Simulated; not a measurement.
# Ta2N2O2C2, a composed functional: a self-consistent calculation at fixed positions

Program: an electronic-structure code (development build), plane waves with its own PAW datasets. The cell is a known structure type with other elements put in, at an estimated volume. It was generated, and needn't be a real material.

## Input

Lengths are in Å, energies in eV and positions fractional. Keys for the starting density, mixing and convergence are left out.

```yaml
crystal:
  lattice:
    - [1.53666, 2.661568, 0.0]
    - [-1.53666, 2.661568, 0.0]
    - [0.0, -1.774378, 9.464109]
  atoms:
    - { symbol: Ta, position: [0.0, 0.0, 0.0] }
    - { symbol: Ta, position: [0.5, 0.5, 0.5] }
    - { symbol: "N", position: [0.73919, 0.73919, 0.21757] }
    - { symbol: "N", position: [0.26081, 0.26081, 0.78243] }
    - { symbol: O, position: [0.19972, 0.19972, 0.59916] }
    - { symbol: O, position: [0.80028, 0.80028, 0.40084] }
    - { symbol: C, position: [0.61816, 0.61816, 0.85448] }
    - { symbol: C, position: [0.38184, 0.38184, 0.14552] }
kpoints:
  mp_grid: { grid: [7, 7, 2], shift: [0.0, 0.0, 0.5] }
magnetization:
  spin_polarized: false
scf:
  occupations: { method: cold, width: 0.0698 }
  lower_state_search: "off"
hamiltonian:
  pseudopotentials: { kind: paw }
  xc: { exchange: r2scan, correlation: pbesol }
basis:
  ecutwfc: 500
```

## Result

- Free energy: -22316.2472 eV per cell, -2789.5309 eV per atom (its zero depends on the PAW datasets)
- Energy extrapolated to zero smearing: -22316.2460 eV per cell
- Valence electrons: 56
- k-points at the start of the run: 28
- Spin: not polarised

Electrons near each atom are the smooth valence density's integral over a sphere (radii in Å: Ta 1.40, N 1.02, O 0.95, C 1.06). The spheres may overlap, only waves up to 11 Å⁻¹ are summed, and the values aren't ionic charges.

| Atom | Electrons |
|---|---|
| Ta 1 | 11.58 |
| Ta 2 | 12.08 |
| N 3 | 4.59 |
| N 4 | 4.59 |
| O 5 | 5.95 |
| O 6 | 5.95 |
| C 7 | 3.74 |
| C 8 | 3.74 |

Long-wave Fourier components of the smooth valence density, as its integral over the cell times exp(-iG·r), in electrons:

| h k l | d, Å | Re | Im |
|---|---|---|---|
| 0 0 1 | 9.464 | -2.84 | 0.00 |
| 0 0 2 | 4.732 | 13.2 | 0.00 |
| 0 0 3 | 3.155 | -5.63 | 0.00 |
| 0 1 0 | 2.650 | -0.78 | 0.00 |
| 1 0 0 | 2.650 | -0.78 | 0.00 |
| 1 1 -1 | 2.650 | -0.77 | 0.00 |
| 0 1 -1 | 2.616 | -0.79 | 0.00 |
| 1 0 -1 | 2.616 | -0.79 | 0.00 |
| 1 1 0 | 2.616 | -0.78 | 0.00 |
| 1 1 -2 | 2.492 | 14.2 | 0.00 |
| 0 1 1 | 2.492 | 14.2 | 0.00 |
| 1 0 1 | 2.492 | 14.2 | 0.00 |
| 0 1 -2 | 2.410 | 8.64 | 0.00 |
| 1 0 -2 | 2.410 | 8.64 | 0.00 |

This state isn't known to be the ground state.
